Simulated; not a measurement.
# ScRh3, PBE: a self-consistent calculation at fixed positions

Program: an electronic-structure code (development build), plane waves with its own PAW datasets. The cell is strained, with displaced atoms. It was generated, and needn't be a real material.

## Input

Lengths are in Å, energies in eV and positions fractional. Keys for the starting density, mixing and convergence are left out.

```yaml
crystal:
  lattice:
    - [3.984975, -0.021578, 0.007605]
    - [-0.021578, 4.008797, -0.016815]
    - [0.007605, -0.016815, 4.01298]
  atoms:
    - { symbol: Sc, position: [0.029503, 0.982297, 0.986302] }
    - { symbol: Rh, position: [0.965962, 0.547708, 0.438] }
    - { symbol: Rh, position: [0.458196, 0.038805, 0.538125] }
    - { symbol: Rh, position: [0.536656, 0.401795, 0.970976] }
kpoints:
  mp_grid: { grid: [5, 5, 5], shift: [0.0, 0.5, 0.5] }
magnetization:
  spin_polarized: false
scf:
  occupations: { method: fermi_dirac }
  lower_state_search: "off"
hamiltonian:
  pseudopotentials: { kind: paw }
  xc: pbe
basis:
  ecutwfc: 420
```

## Result

- Free energy: -21345.2824 eV per cell, -5336.3206 eV per atom (its zero depends on the PAW datasets)
- Energy extrapolated to zero smearing: -21345.2094 eV per cell
- Valence electrons: 62
- k-points at the start of the run: 63
- Spin: not polarised

Electrons near each atom are the smooth valence density's integral over a sphere (radii in Å: Sc 1.40, Rh 1.40). The spheres may overlap, only waves up to 11 Å⁻¹ are summed, and the values aren't ionic charges.

| Atom | Electrons |
|---|---|
| Sc 1 | 9.94 |
| Rh 2 | 16.25 |
| Rh 3 | 16.44 |
| Rh 4 | 16.46 |

Long-wave Fourier components of the smooth valence density, as the integral over the cell of the density times exp(-iG·r), in electrons:

| h k l | d, Å | Re | Im |
|---|---|---|---|
| 0 0 1 | 4.013 | -4.09 | 1.16 |
| 0 1 0 | 4.008 | -2.62 | -5.93 |
| 1 0 0 | 3.985 | -4.74 | 0.89 |
| 0 1 -1 | 2.848 | -5.55 | -10.7 |
| 1 -1 0 | 2.841 | -5.25 | -19.4 |
| 1 0 1 | 2.833 | -2.37 | -5.68 |
| 0 1 1 | 2.824 | -0.06 | -0.49 |
| 1 0 -1 | 2.822 | -4.63 | 9.14 |
| 1 1 0 | 2.811 | -4.86 | 4.05 |
| 1 -1 1 | 2.328 | 24.3 | 2.52 |
| 1 -1 -1 | 2.310 | 22.7 | -2.26 |
| 1 1 -1 | 2.306 | 27.7 | -0.76 |
| 1 1 1 | 2.299 | 27.3 | 5.08 |
| 0 0 2 | 2.006 | 21.0 | 4.70 |

This state isn't known to be the ground state.
